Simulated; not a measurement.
# Ce4N2Cl6, a composed functional: a self-consistent calculation at fixed positions

Program: an electronic-structure code (development build), plane waves with its own PAW datasets. The cell is strained, with displaced atoms. It was generated, and needn't be a real material.

## Input

Lengths are in Å, energies in eV and positions fractional. Keys for the starting density, mixing and convergence are left out.

```yaml
crystal:
  lattice:
    - [0.033435, 0.165048, 6.04294]
    - [6.973633, -3.302305, 2.965893]
    - [7.017266, 3.454444, -2.891819]
  atoms:
    - { symbol: Ce, position: [0.212666, 0.892098, 0.309721] }
    - { symbol: Ce, position: [0.824698, 0.088701, 0.715852] }
    - { symbol: Ce, position: [0.337748, 0.253831, 0.91746] }
    - { symbol: Ce, position: [0.693125, 0.734186, 0.088753] }
    - { symbol: "N", position: [0.26071, 0.991171, 0.020408] }
    - { symbol: "N", position: [0.775018, 0.002797, 0.005923] }
    - { symbol: Cl, position: [0.754526, 0.506957, 0.478773] }
    - { symbol: Cl, position: [0.240771, 0.505615, 0.497182] }
    - { symbol: Cl, position: [0.32456, 0.944203, 0.636284] }
    - { symbol: Cl, position: [0.761177, 0.98221, 0.442798] }
    - { symbol: Cl, position: [0.184965, 0.625526, 0.957676] }
    - { symbol: Cl, position: [0.805355, 0.40955, 0.004998] }
kpoints:
  mp_grid: { grid: [4, 3, 3], shift: [0.5, 0.0, 0.5] }
magnetization:
  spin_polarized: false
scf:
  occupations: { method: gaussian, width: 0.0199 }
  lower_state_search: standard
hamiltonian:
  pseudopotentials: { kind: paw }
  xc: { exchange: r2scan, correlation: pbesol }
basis:
  ecutwfc: 500
```

## Result

- Free energy: -33717.3988 eV per cell, -2809.7832 eV per atom (its zero depends on the PAW datasets)
- Energy extrapolated to zero smearing: -33717.3959 eV per cell
- Valence electrons: 100
- k-points at the start of the run: 18
- Spin: not polarised

Electrons near each atom are the smooth valence density's integral over a sphere (radii in Å: Ce 1.40, N 1.02, Cl 1.28). The spheres may overlap, only waves up to 11 Å⁻¹ are summed, and the values aren't ionic charges.

| Atom | Electrons |
|---|---|
| Ce 1 | 9.28 |
| Ce 2 | 9.28 |
| Ce 3 | 9.37 |
| Ce 4 | 9.34 |
| N 5 | 4.91 |
| N 6 | 4.91 |
| Cl 7 | 6.34 |
| Cl 8 | 6.34 |
| Cl 9 | 6.30 |
| Cl 10 | 6.29 |
| Cl 11 | 6.27 |
| Cl 12 | 6.25 |

Long-wave Fourier components of the smooth valence density, as its integral over the cell times exp(-iG·r), in electrons:

| h k l | d, Å | Re | Im |
|---|---|---|---|
| 0 1 1 | 6.994 | 15.3 | -0.02 |
| 0 0 1 | 6.251 | 10.5 | 2.27 |
| 0 1 0 | 6.145 | 13.7 | 5.33 |
| 1 1 0 | 5.562 | 1.97 | -0.21 |
| 1 0 -1 | 5.522 | -2.94 | 0.51 |
| 1 0 0 | 4.673 | 1.33 | 0.73 |
| 1 1 -1 | 4.430 | -1.31 | -1.73 |
| 1 1 1 | 3.926 | -15.7 | 0.68 |
| 0 1 2 | 3.905 | -7.18 | -3.26 |
| 1 -1 -1 | 3.846 | 11.5 | -1.68 |
| 0 2 1 | 3.828 | -7.26 | -2.74 |
| 1 0 -2 | 3.754 | -11.5 | 1.77 |
| 1 2 0 | 3.732 | 13.3 | 1.30 |
| 1 2 1 | 3.708 | -4.12 | 0.38 |

This state isn't known to be the ground state.
